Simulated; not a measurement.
# Ga2Mn6N2, PBE: a self-consistent calculation at fixed positions

Program: an electronic-structure code (development build), plane waves with its own PAW datasets. The cell is strained, with displaced atoms. It was generated, and needn't be a real material.

## Input

Lengths are in Å, energies in eV and positions fractional. Keys for the starting density, mixing and convergence are left out.

```yaml
crystal:
  lattice:
    - [7.748509, -0.092317, 0.196934]
    - [-0.046159, 3.971396, -0.018926]
    - [0.098467, -0.018926, 3.822224]
  atoms:
    - { symbol: Ga, position: [0.002419, 0.00035, 0.996991] }
    - { symbol: Ga, position: [0.500922, 0.003047, 0.995316] }
    - { symbol: Mn, position: [0.993553, 0.48926, 0.510018] }
    - { symbol: Mn, position: [0.497642, 0.501588, 0.506424] }
    - { symbol: Mn, position: [0.250865, 0.000498, 0.500064] }
    - { symbol: Mn, position: [0.749713, 0.997792, 0.490191] }
    - { symbol: Mn, position: [0.252656, 0.506698, 0.998508] }
    - { symbol: Mn, position: [0.748688, 0.499355, 0.000479] }
    - { symbol: "N", position: [0.2445, 0.498265, 0.504081] }
    - { symbol: "N", position: [0.755833, 0.49155, 0.501794] }
kpoints:
  mp_grid: { grid: [3, 5, 5], shift: [0.0, 0.0, 0.0] }
magnetization:
  spin_polarized: false
scf:
  occupations: { method: gaussian, width: 0.0959 }
  lower_state_search: "off"
hamiltonian:
  pseudopotentials: { kind: paw }
  xc: pbe
basis:
  ecutwfc: 420
```

## Result

- Free energy: -31728.2130 eV per cell, -3172.8213 eV per atom (its zero depends on the PAW datasets)
- Energy extrapolated to zero smearing: -31728.1641 eV per cell
- Valence electrons: 126
- k-points at the start of the run: 38
- Spin: not polarised

Electrons near each atom are the smooth valence density's integral over a sphere (radii in Å: Ga 1.40, Mn 1.40, N 1.02). The spheres may overlap, only waves up to 11 Å⁻¹ are summed, and the values aren't ionic charges.

| Atom | Electrons |
|---|---|
| Ga 1 | 12.15 |
| Ga 2 | 12.16 |
| Mn 3 | 15.17 |
| Mn 4 | 14.93 |
| Mn 5 | 14.93 |
| Mn 6 | 14.94 |
| Mn 7 | 15.09 |
| Mn 8 | 15.10 |
| N 9 | 5.16 |
| N 10 | 5.20 |

Long-wave Fourier components of the smooth valence density, as the integral over the cell of the density times exp(-iG·r), in electrons:

| h k l | d, Å | Re | Im |
|---|---|---|---|
| 1 0 0 | 7.739 | -0.14 | 0.25 |
| 0 1 0 | 3.970 | -11.0 | -0.58 |
| 2 0 0 | 3.870 | -11.0 | 1.21 |
| 0 0 1 | 3.818 | -10.8 | 1.22 |
| 1 -1 0 | 3.566 | -0.56 | 0.34 |
| 1 1 0 | 3.500 | 0.50 | -1.13 |
| 1 0 1 | 3.496 | 0.44 | -0.21 |
| 1 0 -1 | 3.357 | -1.31 | -0.51 |
| 2 -1 0 | 2.804 | 3.69 | -0.55 |
| 2 0 1 | 2.790 | 3.69 | 0.49 |
| 0 1 -1 | 2.764 | 3.60 | 2.26 |
| 0 1 1 | 2.740 | 3.68 | -0.53 |
| 2 1 0 | 2.740 | 3.72 | -2.61 |
| 2 0 -1 | 2.651 | 3.66 | -3.17 |

This state isn't known to be the ground state. Spin polarisation was switched off, and a magnetic state may lie much lower.
